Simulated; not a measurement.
# Ba3Dy4O9, a composed functional: a self-consistent calculation at fixed positions

Program: an electronic-structure code (development build), plane waves with its own PAW datasets. The cell matches entry 2002599 of the Crystallography Open Database, at 0.985 times its volume per atom.

## Input

Lengths are in Å, energies in eV and positions fractional. Keys for the starting density, mixing and convergence are left out.

```yaml
crystal:
  lattice:
    - [3.04944969, 1.7606007, 8.38594187]
    - [-3.04944969, 1.7606007, 8.38594187]
    - [0.0, -3.5212014, 8.38594187]
  atoms:
    - { symbol: Ba, position: [0.0, 0.0, 0.0] }
    - { symbol: Ba, position: [0.1626, 0.1626, 0.1626] }
    - { symbol: Ba, position: [0.5725, 0.5725, 0.5725] }
    - { symbol: Dy, position: [0.4244, 0.4244, 0.4244] }
    - { symbol: Dy, position: [0.8622, 0.8622, 0.8622] }
    - { symbol: Dy, position: [0.737, 0.737, 0.737] }
    - { symbol: Dy, position: [0.2974, 0.2974, 0.2974] }
    - { symbol: O, position: [0.156, 0.001, 0.581] }
    - { symbol: O, position: [0.581, 0.156, 0.001] }
    - { symbol: O, position: [0.001, 0.581, 0.156] }
    - { symbol: O, position: [0.115, 0.564, 0.729] }
    - { symbol: O, position: [0.729, 0.115, 0.564] }
    - { symbol: O, position: [0.564, 0.729, 0.115] }
    - { symbol: O, position: [0.052, 0.449, 0.589] }
    - { symbol: O, position: [0.589, 0.052, 0.449] }
    - { symbol: O, position: [0.449, 0.589, 0.052] }
kpoints:
  mp_grid: { grid: [4, 4, 4], shift: [0.5, 0.5, 0.5] }
magnetization:
  spin_polarized: false
scf:
  occupations: { method: fermi_dirac, width: 0.0845 }
  lower_state_search: "off"
hamiltonian:
  pseudopotentials: { kind: paw }
  xc:
    exchange: { pbe: { weight: 1.0, kappa: 0.608, mu: 0.2328 } }
    correlation: pbesol
basis:
  ecutwfc: 420
```

## Result

- Free energy: -65535.7935 eV per cell, -4095.9871 eV per atom (its zero depends on the PAW datasets)
- Energy extrapolated to zero smearing: -65534.6899 eV per cell
- Valence electrons: 164
- k-points at the start of the run: 12
- Spin: not polarised

Electrons near each atom are the smooth valence density's integral over a sphere (radii in Å: Ba 1.40, Dy 1.40, O 0.95). The spheres may overlap, only waves up to 11 Å⁻¹ are summed, and the values aren't ionic charges.

| Atom | Electrons |
|---|---|
| Ba 1 | 7.39 |
| Ba 2 | 7.44 |
| Ba 3 | 7.41 |
| Dy 4 | 18.13 |
| Dy 5 | 18.19 |
| Dy 6 | 18.14 |
| Dy 7 | 18.08 |
| O 8 | 5.67 |
| O 9 | 5.67 |
| O 10 | 5.67 |
| O 11 | 5.66 |
| O 12 | 5.66 |
| O 13 | 5.66 |
| O 14 | 5.66 |
| O 15 | 5.66 |
| O 16 | 5.66 |

Long-wave Fourier components of the smooth valence density, as its integral over the cell times exp(-iG·r), in electrons:

| h k l | d, Å | Re | Im |
|---|---|---|---|
| 1 1 1 | 8.386 | -2.56 | -8.91 |
| 0 0 1 | 5.169 | -8.74 | 4.48 |
| 0 1 0 | 5.169 | -8.74 | 4.48 |
| 1 0 0 | 5.169 | -8.74 | 4.48 |
| 0 1 1 | 4.870 | -22.1 | 36.1 |
| 1 0 1 | 4.870 | -22.1 | 36.1 |
| 1 1 0 | 4.870 | -22.1 | 36.1 |
| 2 2 2 | 4.193 | -14.3 | -5.02 |
| 1 1 2 | 4.045 | 2.49 | 2.94 |
| 1 2 1 | 4.045 | 2.49 | 2.94 |
| 2 1 1 | 4.045 | 2.49 | 2.94 |
| 2 1 2 | 3.643 | -7.16 | -4.28 |
| 1 2 2 | 3.643 | -7.16 | -4.28 |
| 2 2 1 | 3.643 | -7.16 | -4.28 |

This state isn't known to be the ground state.
